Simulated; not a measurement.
# Mo12Zr, a composed functional: a self-consistent calculation at fixed positions

Program: an electronic-structure code (development build), plane waves with its own PAW datasets. The system is an isolated atom, molecule or cluster in a periodic box.

## Input

Lengths are in Å, energies in eV and positions fractional. Keys for the starting density, mixing and convergence are left out.

```yaml
crystal:
  lattice:
    - [14.801819, 0.0, 0.0]
    - [0.0, 14.801819, 0.0]
    - [0.0, 0.0, 14.801819]
  atoms:
    - { symbol: Mo, position: [0.562538704, 0.562538704, 0.312383887] }
    - { symbol: Mo, position: [0.437461296, 0.437461296, 0.312383887] }
    - { symbol: Mo, position: [0.562538704, 0.312383887, 0.562538704] }
    - { symbol: Mo, position: [0.437461296, 0.312383887, 0.437461296] }
    - { symbol: Mo, position: [0.687616113, 0.437461296, 0.562538704] }
    - { symbol: Mo, position: [0.687616113, 0.562538704, 0.437461296] }
    - { symbol: Mo, position: [0.312383887, 0.562538704, 0.562538704] }
    - { symbol: Mo, position: [0.312383887, 0.437461296, 0.437461296] }
    - { symbol: Mo, position: [0.562538704, 0.687616113, 0.437461296] }
    - { symbol: Mo, position: [0.437461296, 0.687616113, 0.562538704] }
    - { symbol: Mo, position: [0.562538704, 0.437461296, 0.687616113] }
    - { symbol: Mo, position: [0.437461296, 0.562538704, 0.687616113] }
    - { symbol: Zr, position: [0.5, 0.5, 0.5] }
kpoints:
  mp_grid: { grid: [1, 1, 1], shift: [0.0, 0.0, 0.0] }
magnetization:
  spin_polarized: false
scf:
  occupations: { method: fermi_dirac }
  lower_state_search: "off"
hamiltonian:
  pseudopotentials: { kind: paw }
  xc: { exchange: b88, correlation: lda }
basis:
  ecutwfc: 420
```

## Result

- Free energy: -64430.2041 eV per cell, -4956.1695 eV per atom (its zero depends on the PAW datasets)
- Energy extrapolated to zero smearing: -64429.6268 eV per cell
- Valence electrons: 180
- k-points at the start of the run: 1
- Spin: not polarised

Electrons near each atom are the smooth valence density's integral over a sphere (radii in Å: Mo 1.40, Zr 1.40). The spheres may overlap, only waves up to 11 Å⁻¹ are summed, and the values aren't ionic charges.

| Atom | Electrons |
|---|---|
| Mo 1 | 12.57 |
| Mo 2 | 12.57 |
| Mo 3 | 12.57 |
| Mo 4 | 12.57 |
| Mo 5 | 12.57 |
| Mo 6 | 12.57 |
| Mo 7 | 12.57 |
| Mo 8 | 12.57 |
| Mo 9 | 12.57 |
| Mo 10 | 12.57 |
| Mo 11 | 12.57 |
| Mo 12 | 12.57 |
| Zr 13 | 9.95 |

Long-wave Fourier components of the smooth valence density, as its integral over the cell times exp(-iG·r), in electrons:

| h k l | d, Å | Re | Im |
|---|---|---|---|
| 0 0 1 | 14.802 | -133 | 0.00 |
| 0 1 0 | 14.802 | -133 | 0.00 |
| 1 0 0 | 14.802 | -133 | 0.00 |
| 0 1 1 | 10.466 | 93.9 | 0.00 |
| 0 1 -1 | 10.466 | 93.9 | 0.00 |
| 1 0 1 | 10.466 | 93.9 | 0.00 |
| 1 0 -1 | 10.466 | 93.9 | 0.00 |
| 1 1 0 | 10.466 | 93.9 | 0.00 |
| 1 -1 0 | 10.466 | 93.9 | 0.00 |
| 1 1 1 | 8.546 | -61.6 | 20.7 |
| 1 1 -1 | 8.546 | -61.6 | -20.7 |
| 1 -1 1 | 8.546 | -61.6 | -20.7 |
| 1 -1 -1 | 8.546 | -61.6 | 20.7 |
| 0 0 2 | 7.401 | 45.9 | 0.00 |

This state isn't known to be the ground state.
